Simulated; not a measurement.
# MnSb2P6, PBE: a self-consistent calculation at fixed positions

Program: an electronic-structure code (development build), plane waves with its own PAW datasets. The cell is a known structure type with other elements put in, at an estimated volume. It was generated, and needn't be a real material.

## Input

Lengths are in Å, energies in eV and positions fractional. Keys for the starting density, mixing and convergence are left out.

```yaml
crystal:
  lattice:
    - [6.069275, 0.0, 0.0]
    - [-3.034632, 5.256143, 0.0]
    - [0.0, 0.0, 5.435442]
  atoms:
    - { symbol: Mn, position: [0.0, 0.0, 0.0] }
    - { symbol: Sb, position: [0.33333, 0.66667, 0.5] }
    - { symbol: Sb, position: [0.66667, 0.33333, 0.5] }
    - { symbol: P, position: [0.3565, 0.0, 0.2677] }
    - { symbol: P, position: [0.0, 0.3565, 0.2677] }
    - { symbol: P, position: [0.6435, 0.6435, 0.2677] }
    - { symbol: P, position: [0.0, 0.6435, 0.7323] }
    - { symbol: P, position: [0.6435, 0.0, 0.7323] }
    - { symbol: P, position: [0.3565, 0.3565, 0.7323] }
kpoints:
  mp_grid: { grid: [4, 4, 4], shift: [0.0, 0.0, 0.5] }
magnetization:
  spin_polarized: false
scf:
  occupations: { method: fermi_dirac }
  lower_state_search: "off"
hamiltonian:
  pseudopotentials: { kind: paw }
  xc: pbe
basis:
  ecutwfc: 420
```

## Result

- Free energy: -21389.8516 eV per cell, -2376.6502 eV per atom (its zero depends on the PAW datasets)
- Energy extrapolated to zero smearing: -21389.6952 eV per cell
- Valence electrons: 75
- k-points at the start of the run: 10
- Spin: not polarised

Electrons near each atom are the smooth valence density's integral over a sphere (radii in Å: Mn 1.40, Sb 1.40, P 1.39). The spheres may overlap, only waves up to 11 Å⁻¹ are summed, and the values aren't ionic charges.

| Atom | Electrons |
|---|---|
| Mn 1 | 14.17 |
| Sb 2 | 13.99 |
| Sb 3 | 13.99 |
| P 4 | 4.65 |
| P 5 | 4.65 |
| P 6 | 4.65 |
| P 7 | 4.65 |
| P 8 | 4.65 |
| P 9 | 4.65 |

Long-wave Fourier components of the smooth valence density, as its integral over the cell times exp(-iG·r), in electrons:

| h k l | d, Å | Re | Im |
|---|---|---|---|
| 0 0 1 | 5.435 | -13.9 | 0.00 |
| 0 1 0 | 5.256 | -0.77 | 0.00 |
| 1 0 0 | 5.256 | -0.77 | 0.00 |
| 1 -1 0 | 5.256 | -0.77 | 0.00 |
| 0 1 1 | 3.779 | 22.2 | 0.00 |
| 0 1 -1 | 3.779 | 22.2 | 0.00 |
| 1 0 1 | 3.779 | 22.2 | 0.00 |
| 1 0 -1 | 3.779 | 22.2 | 0.00 |
| 1 -1 1 | 3.779 | 22.2 | 0.00 |
| 1 -1 -1 | 3.779 | 22.2 | 0.00 |
| 1 1 0 | 3.035 | 23.0 | 0.00 |
| 1 -2 0 | 3.035 | 23.0 | 0.00 |
| 2 -1 0 | 3.035 | 23.0 | 0.00 |
| 0 0 2 | 2.718 | 18.0 | 0.00 |

This state isn't known to be the ground state.
